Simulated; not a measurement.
# Ni5Sc, a composed functional: a self-consistent calculation at fixed positions

Program: an electronic-structure code (development build), plane waves with its own PAW datasets. The cell is a known structure type with other elements put in, at an estimated volume. It was generated, and needn't be a real material.

## Input

Lengths are in Å, energies in eV and positions fractional. Keys for the starting density, mixing and convergence are left out.

```yaml
crystal:
  lattice:
    - [2.314702, 4.009179, 0.0]
    - [-2.314702, 4.009179, 0.0]
    - [0.0, 0.0, 3.806399]
  atoms:
    - { symbol: Ni, position: [0.5, 0.5, 0.5] }
    - { symbol: Ni, position: [0.5, 0.0, 0.5] }
    - { symbol: Ni, position: [0.0, 0.5, 0.5] }
    - { symbol: Sc, position: [0.0, 0.0, 0.0] }
    - { symbol: Ni, position: [0.3333, 0.3334, 0.0] }
    - { symbol: Ni, position: [0.6666, 0.6667, 0.0] }
kpoints:
  mp_grid: { grid: [5, 5, 5], shift: [0.0, 0.0, 0.5] }
magnetization:
  spin_polarized: false
scf:
  occupations: { method: fermi_dirac }
  lower_state_search: "off"
hamiltonian:
  pseudopotentials: { kind: paw }
  xc: { exchange: slater, correlation: pbe }
basis:
  ecutwfc: 420
```

## Result

- Free energy: -30784.4162 eV per cell, -5130.7360 eV per atom (its zero depends on the PAW datasets)
- Energy extrapolated to zero smearing: -30784.2955 eV per cell
- Valence electrons: 101
- k-points at the start of the run: 27
- Spin: not polarised

Electrons near each atom are the smooth valence density's integral over a sphere (radii in Å: Ni 1.38, Sc 1.40). The spheres may overlap, only waves up to 11 Å⁻¹ are summed, and the values aren't ionic charges.

| Atom | Electrons |
|---|---|
| Ni 1 | 18.26 |
| Ni 2 | 18.25 |
| Ni 3 | 18.25 |
| Sc 4 | 9.66 |
| Ni 5 | 18.25 |
| Ni 6 | 18.25 |

Long-wave Fourier components of the smooth valence density, as its integral over the cell times exp(-iG·r), in electrons:

| h k l | d, Å | Re | Im |
|---|---|---|---|
| 0 1 0 | 4.009 | -22.7 | 0.00 |
| 1 0 0 | 4.009 | -22.7 | 0.00 |
| 1 1 0 | 4.009 | -22.7 | 0.00 |
| 0 0 1 | 3.806 | -7.38 | 0.00 |
| 0 1 1 | 2.760 | 5.82 | 0.00 |
| 0 1 -1 | 2.760 | 5.82 | 0.00 |
| 1 0 1 | 2.760 | 5.82 | 0.00 |
| 1 0 -1 | 2.760 | 5.82 | 0.00 |
| 1 1 1 | 2.760 | 5.82 | 0.00 |
| 1 1 -1 | 2.760 | 5.82 | 0.00 |
| 1 -1 0 | 2.315 | 16.4 | 0.01 |
| 1 2 0 | 2.315 | 16.4 | -0.01 |
| 2 1 0 | 2.315 | 16.4 | 0.01 |
| 0 2 0 | 2.005 | 24.8 | 0.01 |

This state isn't known to be the ground state.
